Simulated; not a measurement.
# Hg2Pd2, PBEsol: a self-consistent calculation at fixed positions

Program: an electronic-structure code (development build), plane waves with its own PAW datasets. The cell matches entry 1539166 of the Crystallography Open Database, at 0.981 times its volume per atom.

## Input

Lengths are in Å, energies in eV and positions fractional. Keys for the starting density, mixing and convergence are left out.

```yaml
crystal:
  lattice:
    - [4.244922, 0.0, 0.0]
    - [0.0, 4.244922, 0.0]
    - [0.0, 0.0, 3.68355]
  atoms:
    - { symbol: Hg, position: [0.0, 0.0, 0.0] }
    - { symbol: Pd, position: [0.0, 0.5, 0.5] }
    - { symbol: Pd, position: [0.5, 0.0, 0.5] }
    - { symbol: Hg, position: [0.5, 0.5, 0.0] }
kpoints:
  mp_grid: { grid: [4, 4, 5], shift: [0.5, 0.5, 0.5] }
magnetization:
  spin_polarized: false
scf:
  occupations: { method: fermi_dirac }
  lower_state_search: "off"
hamiltonian:
  pseudopotentials: { kind: paw }
  xc: pbesol
basis:
  ecutwfc: 420
```

## Result

- Free energy: -41150.3325 eV per cell, -10287.5831 eV per atom (its zero depends on the PAW datasets)
- Energy extrapolated to zero smearing: -41150.3162 eV per cell
- Valence electrons: 76
- k-points at the start of the run: 9
- Spin: not polarised

Electrons near each atom are the smooth valence density's integral over a sphere (radii in Å: Hg 1.40, Pd 1.40). The spheres may overlap, only waves up to 11 Å⁻¹ are summed, and the values aren't ionic charges.

| Atom | Electrons |
|---|---|
| Hg 1 | 18.75 |
| Pd 2 | 17.32 |
| Pd 3 | 17.32 |
| Hg 4 | 18.75 |

Long-wave Fourier components of the smooth valence density, as its integral over the cell times exp(-iG·r), in electrons:

| h k l | d, Å | Re | Im |
|---|---|---|---|
| 0 0 1 | 3.683 | 2.09 | 0.00 |
| 1 1 0 | 3.002 | 1.66 | 0.00 |
| 1 -1 0 | 3.002 | 1.66 | 0.00 |
| 1 1 1 | 2.327 | 37.3 | 0.00 |
| 1 1 -1 | 2.327 | 37.3 | 0.00 |
| 1 -1 1 | 2.327 | 37.3 | 0.00 |
| 1 -1 -1 | 2.327 | 37.3 | 0.00 |
| 0 2 0 | 2.123 | 33.1 | 0.00 |
| 2 0 0 | 2.123 | 33.1 | 0.00 |
| 0 0 2 | 1.842 | 26.4 | 0.00 |
| 0 2 1 | 1.839 | 0.49 | 0.00 |
| 0 2 -1 | 1.839 | 0.49 | 0.00 |
| 2 0 1 | 1.839 | 0.49 | 0.00 |
| 2 0 -1 | 1.839 | 0.49 | 0.00 |

This state isn't known to be the ground state.
